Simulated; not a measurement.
# PSSiCH6, r2SCAN: a self-consistent calculation at fixed positions

Program: an electronic-structure code (development build), plane waves with its own PAW datasets. The system is an isolated atom, molecule or cluster in a periodic box.

## Input

Lengths are in Å, energies in eV and positions fractional. Keys for the starting density, mixing and convergence are left out.

```yaml
crystal:
  lattice:
    - [11.230759, 0.0, 0.0]
    - [0.0, 12.814459, 0.0]
    - [0.0, 0.0, 12.181065]
  atoms:
    - { symbol: P, position: [0.597147376, 0.609351784, 0.401566254] }
    - { symbol: S, position: [0.449348692, 0.512199597, 0.41837806] }
    - { symbol: Si, position: [0.471758995, 0.465415581, 0.585656224] }
    - { symbol: C, position: [0.611376703, 0.383667295, 0.600847686], spin: 1.0 }
    - { symbol: H, position: [0.546675363, 0.686003926, 0.345946809] }
    - { symbol: H, position: [0.591754245, 0.649377434, 0.510491987] }
    - { symbol: H, position: [0.483242215, 0.557258928, 0.654053191] }
    - { symbol: H, position: [0.363161323, 0.402736637, 0.624683497] }
    - { symbol: H, position: [0.590206255, 0.313996074, 0.643729091] }
    - { symbol: H, position: [0.636838677, 0.363964773, 0.514759126] }
kpoints:
  mp_grid: { grid: [1, 1, 1], shift: [0.0, 0.0, 0.0] }
magnetization:
  spin_polarized: true
scf:
  occupations: { method: fermi_dirac, width: 0.015 }
hamiltonian:
  pseudopotentials: { kind: paw }
  xc: r2scan
basis:
  ecutwfc: 500
```

## Result

- Free energy: -2649.8476 eV per cell, -264.9848 eV per atom (its zero depends on the PAW datasets)
- Energy extrapolated to zero smearing: -2649.8476 eV per cell
- Valence electrons: 25
- k-points at the start of the run: 1
- Spin: collinear
- Total spin moment of the cell: about 1.0 μB

Electrons near each atom are the smooth valence density's integral over a sphere (radii in Å: P 1.39, S 1.32, Si 1.40, C 1.06, H 0.66). The spheres may overlap, only waves up to 11 Å⁻¹ are summed, and the values aren't ionic charges. The spin moments are the program's own, from other spheres that don't overlap.

| Atom | Electrons | Spin moment, μB |
|---|---|---|
| P 1 | 5.13 | 0.00 |
| S 2 | 5.55 | 0.01 |
| Si 3 | 4.09 | 0.00 |
| C 4 | 4.10 | 0.16 |
| H 5 | 0.83 | 0.00 |
| H 6 | 0.74 | 0.00 |
| H 7 | 0.76 | 0.01 |
| H 8 | 0.70 | 0.02 |
| H 9 | 0.90 | 0.00 |
| H 10 | 0.84 | 0.00 |

Long-wave Fourier components of the smooth valence density, as its integral over the cell times exp(-iG·r), in electrons:

| h k l | d, Å | Re | Im |
|---|---|---|---|
| 0 1 0 | 12.815 | -19.7 | -0.14 |
| 0 0 1 | 12.181 | -19.4 | 0.23 |
| 1 0 0 | 11.231 | -20.4 | 3.92 |
| 0 1 1 | 8.829 | 20.5 | 0.15 |
| 0 1 -1 | 8.829 | 10.2 | 0.22 |
| 1 1 0 | 8.446 | 16.2 | -2.16 |
| 1 -1 0 | 8.446 | 16.1 | -1.61 |
| 1 0 1 | 8.257 | 15.6 | -3.08 |
| 1 0 -1 | 8.257 | 16.0 | -3.08 |
| 1 1 1 | 6.941 | -16.6 | 3.56 |
| 1 1 -1 | 6.941 | -8.90 | -0.29 |
| 1 -1 1 | 6.941 | -8.47 | -0.70 |
| 1 -1 -1 | 6.941 | -16.7 | 3.42 |
| 0 2 0 | 6.407 | 8.31 | 0.41 |

This state isn't known to be the ground state.
